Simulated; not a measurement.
# N2SiF6Ga3LaPd2, PBE: a self-consistent calculation at fixed positions

Program: an electronic-structure code (development build), plane waves with its own PAW datasets. The cell is a stack of two films. It was generated, and needn't be a real material.

## Input

Lengths are in Å, energies in eV and positions fractional. Keys for the starting density, mixing and convergence are left out.

```yaml
crystal:
  lattice:
    - [4.556803, -0.090382, -0.026176]
    - [-0.111863, 5.636128, 0.249887]
    - [-0.060024, 0.462978, 10.194802]
  atoms:
    - { symbol: "N", position: [0.425486, 0.920223, 0.282646] }
    - { symbol: "N", position: [0.769511, 0.435614, 0.457181] }
    - { symbol: Si, position: [0.096847, 0.445947, 0.114295] }
    - { symbol: F, position: [0.901355, 0.658078, 0.183043] }
    - { symbol: F, position: [0.892788, 0.238524, 0.187038] }
    - { symbol: F, position: [0.898053, 0.934108, 0.490619] }
    - { symbol: F, position: [0.300072, 0.219503, 0.036117] }
    - { symbol: F, position: [0.297184, 0.426689, 0.25873] }
    - { symbol: F, position: [0.30416, 0.64531, 0.037806] }
    - { symbol: Ga, position: [0.058458, 0.01493, 0.896921] }
    - { symbol: Ga, position: [0.033768, 0.261562, 0.680465] }
    - { symbol: Ga, position: [0.02674, 0.760089, 0.692327] }
    - { symbol: La, position: [0.546717, 0.502898, 0.898126] }
    - { symbol: Pd, position: [0.526363, 0.016662, 0.753441] }
    - { symbol: Pd, position: [0.521942, 0.505733, 0.616854] }
kpoints:
  mp_grid: { grid: [4, 3, 2], shift: [0.0, 0.0, 0.0] }
magnetization:
  spin_polarized: false
scf:
  occupations: { method: fermi_dirac }
  lower_state_search: "off"
hamiltonian:
  pseudopotentials: { kind: paw }
  xc: pbe
basis:
  ecutwfc: 420
```

## Result

- Free energy: -37788.7352 eV per cell, -2519.2490 eV per atom (its zero depends on the PAW datasets)
- Energy extrapolated to zero smearing: -37788.4386 eV per cell
- Valence electrons: 142
- k-points at the start of the run: 14
- Spin: not polarised

Electrons near each atom are the smooth valence density's integral over a sphere (radii in Å: N 1.02, Si 1.40, F 0.96, Ga 1.40, La 1.40, Pd 1.40). The spheres may overlap, only waves up to 11 Å⁻¹ are summed, and the values aren't ionic charges.

| Atom | Electrons |
|---|---|
| N 1 | 3.96 |
| N 2 | 4.19 |
| Si 3 | 7.33 |
| F 4 | 6.71 |
| F 5 | 6.78 |
| F 6 | 6.53 |
| F 7 | 6.77 |
| F 8 | 6.73 |
| F 9 | 6.92 |
| Ga 10 | 11.97 |
| Ga 11 | 11.93 |
| Ga 12 | 11.88 |
| La 13 | 8.42 |
| Pd 14 | 17.26 |
| Pd 15 | 17.22 |

Long-wave Fourier components of the smooth valence density, as its integral over the cell times exp(-iG·r), in electrons:

| h k l | d, Å | Re | Im |
|---|---|---|---|
| 0 0 1 | 10.164 | 4.03 | 33.6 |
| 0 1 0 | 5.616 | -4.78 | -5.06 |
| 0 1 1 | 5.112 | 5.17 | 11.3 |
| 0 0 2 | 5.082 | -21.8 | -24.4 |
| 0 1 -1 | 4.740 | 8.09 | -18.4 |
| 1 0 0 | 4.554 | 3.63 | -6.86 |
| 1 0 -1 | 4.170 | 3.39 | -10.7 |
| 1 0 1 | 4.142 | 0.08 | -23.7 |
| 0 1 2 | 3.947 | -10.6 | 25.2 |
| 0 1 -2 | 3.611 | -7.70 | -20.4 |
| 1 -1 0 | 3.607 | 17.2 | 0.10 |
| 1 1 0 | 3.472 | 11.0 | 0.82 |
| 1 -1 -1 | 3.470 | -8.73 | -6.07 |
| 1 0 -2 | 3.407 | -0.31 | 2.94 |

This state isn't known to be the ground state.
